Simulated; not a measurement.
# Si2YbCu2, ωPBEh: a self-consistent calculation at fixed positions

Program: an electronic-structure code (development build), plane waves with its own PAW datasets. The cell is a known structure type with other elements put in, at an estimated volume. It was generated, and needn't be a real material.

## Input

Lengths are in Å, energies in eV and positions fractional. Keys for the starting density, mixing and convergence are left out.

```yaml
crystal:
  lattice:
    - [0.0, 3.97649, 0.0]
    - [3.97649, 0.0, 0.0]
    - [1.988245, 1.988245, -4.96387]
  atoms:
    - { symbol: Si, position: [0.382, 0.382, 0.236] }
    - { symbol: Si, position: [0.618, 0.618, 0.764] }
    - { symbol: Yb, position: [0.0, 0.0, 0.0], spin: 1.0 }
    - { symbol: Cu, position: [0.75, 0.25, 0.5], spin: 1.0 }
    - { symbol: Cu, position: [0.25, 0.75, 0.5], spin: 1.0 }
kpoints:
  mp_grid: { grid: [3, 3, 2], shift: [0, 0, 0] }
magnetization:
  spin_polarized: true
scf:
  occupations: { method: gaussian, width: 0.2468 }
hamiltonian:
  pseudopotentials: { kind: paw }
  xc: wpbeh
basis:
  ecutwfc: 420
```

## Result

The hybrid ran on the mesh above. Its free energy and density were then corrected to a 5×5×4 mesh, by adding the change that a PBE run showed between the two meshes.

- Free energy: -28309.8774 eV per cell, -5661.9755 eV per atom (its zero depends on the PAW datasets)
- Valence electrons: 70
- k-points at the start of the run: 8
- Spin: collinear
- Total spin moment of the cell: about 0.0 μB

Electrons near each atom are the smooth valence density's integral over a sphere (radii in Å: Si 1.40, Yb 1.40, Cu 1.40). The spheres may overlap, only waves up to 11 Å⁻¹ are summed, and the values aren't ionic charges. The spin moments are the program's own, from other spheres that don't overlap.

| Atom | Electrons | Spin moment, μB |
|---|---|---|
| Si 1 | 3.60 | 0.00 |
| Si 2 | 3.60 | 0.00 |
| Yb 3 | 22.10 | 0.24 |
| Cu 4 | 18.82 | 0.00 |
| Cu 5 | 18.82 | 0.00 |

Long-wave Fourier components of the smooth valence density, as its integral over the cell times exp(-iG·r), in electrons:

| h k l | d, Å | Re | Im |
|---|---|---|---|
| 0 0 1 | 4.964 | -13.3 | 0.00 |
| 0 1 0 | 3.691 | 15.8 | 0.00 |
| 0 1 1 | 3.691 | 15.7 | 0.00 |
| 1 0 0 | 3.691 | 15.8 | 0.00 |
| 1 0 1 | 3.691 | 15.7 | 0.00 |
| 1 1 1 | 2.812 | -10.8 | 0.00 |
| 1 -1 0 | 2.812 | -10.8 | 0.00 |
| 0 1 2 | 2.544 | 15.4 | 0.00 |
| 0 1 -1 | 2.544 | 15.4 | 0.00 |
| 1 0 2 | 2.544 | 15.4 | 0.00 |
| 1 0 -1 | 2.544 | 15.4 | 0.00 |
| 0 0 2 | 2.482 | 39.9 | 0.00 |
| 1 1 0 | 2.447 | 40.7 | 0.00 |
| 1 1 2 | 2.447 | 40.6 | 0.00 |

This state isn't known to be the ground state.
